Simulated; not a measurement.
# Sr5Ge5O15, a composed functional: a self-consistent calculation at fixed positions

Program: an electronic-structure code (development build), plane waves with its own PAW datasets. The cell is a slab in vacuum. It was generated, and needn't be a real material.

## Input

Lengths are in Å, energies in eV and positions fractional. Keys for the starting density, mixing and convergence are left out.

```yaml
crystal:
  lattice:
    - [3.776598, 0.0, 0.0]
    - [0.031462, -3.73165, 0.0]
    - [0.0, 0.0, 35.03167607]
  atoms:
    - { symbol: Sr, position: [0.946121, 0.957453, 0.25169109] }
    - { symbol: Sr, position: [0.03815, 0.90745, 0.36158787] }
    - { symbol: Sr, position: [0.948592, 0.892856, 0.48080777] }
    - { symbol: Sr, position: [0.896032, 0.826449, 0.59183785] }
    - { symbol: Sr, position: [0.965309, 0.777786, 0.70710771] }
    - { symbol: Ge, position: [0.464128, 0.462181, 0.3097588] }
    - { symbol: Ge, position: [0.506196, 0.513999, 0.42225685] }
    - { symbol: Ge, position: [0.485227, 0.39156, 0.5355471] }
    - { symbol: Ge, position: [0.400969, 0.382056, 0.64773432] }
    - { symbol: Ge, position: [0.381165, 0.33765, 0.75699294] }
    - { symbol: O, position: [0.513547, 0.959282, 0.31475044] }
    - { symbol: O, position: [0.44414, 0.899904, 0.4238486] }
    - { symbol: O, position: [0.478185, 0.849309, 0.52931305] }
    - { symbol: O, position: [0.432966, 0.807955, 0.64857788] }
    - { symbol: O, position: [0.449541, 0.709491, 0.75593758] }
    - { symbol: O, position: [0.960105, 0.392691, 0.31127536] }
    - { symbol: O, position: [0.935004, 0.437584, 0.42423186] }
    - { symbol: O, position: [0.968958, 0.349591, 0.53509599] }
    - { symbol: O, position: [0.920927, 0.319307, 0.63869362] }
    - { symbol: O, position: [0.8646, 0.340084, 0.75736245] }
    - { symbol: O, position: [0.5297, 0.462884, 0.24263755] }
    - { symbol: O, position: [0.421551, 0.543228, 0.3686233] }
    - { symbol: O, position: [0.461821, 0.414286, 0.47474609] }
    - { symbol: O, position: [0.497783, 0.380125, 0.60039259] }
    - { symbol: O, position: [0.340581, 0.40166, 0.70747264] }
kpoints:
  mp_grid: { grid: [5, 5, 1], shift: [0.5, 0.0, 0.0] }
magnetization:
  spin_polarized: false
scf:
  occupations: { method: gaussian, width: 0.2941 }
  lower_state_search: "off"
hamiltonian:
  pseudopotentials: { kind: paw }
  xc: { exchange: r2scan, correlation: pbe }
efield:
  axis: 3
  dipole_correction: true
  amplitude: 0.239
basis:
  ecutwfc: 500
```

## Result

- Free energy: -47818.4802 eV per cell, -1912.7392 eV per atom (its zero depends on the PAW datasets)
- Energy extrapolated to zero smearing: -47818.4686 eV per cell
- Valence electrons: 210
- k-points at the start of the run: 13
- Spin: not polarised

Electrons near each atom are the smooth valence density's integral over a sphere (radii in Å: Sr 1.40, Ge 1.40, O 0.95). The spheres may overlap, only waves up to 11 Å⁻¹ are summed, and the values aren't ionic charges.

| Atom | Electrons |
|---|---|
| Sr 1 | 8.05 |
| Sr 2 | 8.45 |
| Sr 3 | 8.15 |
| Sr 4 | 8.22 |
| Sr 5 | 8.45 |
| Ge 6 | 13.89 |
| Ge 7 | 16.24 |
| Ge 8 | 14.08 |
| Ge 9 | 15.33 |
| Ge 10 | 16.02 |
| O 11 | 5.83 |
| O 12 | 6.16 |
| O 13 | 5.88 |
| O 14 | 6.00 |
| O 15 | 6.22 |
| O 16 | 5.82 |
| O 17 | 5.93 |
| O 18 | 5.83 |
| O 19 | 5.83 |
| O 20 | 5.78 |
| O 21 | 5.60 |
| O 22 | 5.87 |
| O 23 | 5.79 |
| O 24 | 5.91 |
| O 25 | 5.96 |

Long-wave Fourier components of the smooth valence density, as its integral over the cell times exp(-iG·r), in electrons:

| h k l | d, Å | Re | Im |
|---|---|---|---|
| 0 0 1 | 35.032 | -116 | 10.1 |
| 0 0 2 | 17.516 | -23.1 | 2.62 |
| 0 0 3 | 11.677 | 32.5 | -10.3 |
| 0 0 4 | 8.758 | 20.6 | -4.55 |
| 0 0 5 | 7.006 | -11.6 | 8.11 |
| 0 0 6 | 5.839 | -17.2 | 11.9 |
| 0 0 7 | 5.005 | -1.10 | -12.3 |
| 0 0 8 | 4.379 | 12.4 | -23.5 |
| 0 0 9 | 3.892 | 18.2 | 48.4 |
| 1 0 0 | 3.776 | -44.6 | -11.1 |
| 1 0 1 | 3.755 | 36.5 | 0.53 |
| 1 0 -1 | 3.755 | 15.5 | 5.85 |
| 0 1 0 | 3.732 | -49.5 | -13.5 |
| 0 1 1 | 3.711 | 39.0 | -4.39 |

This state isn't known to be the ground state.
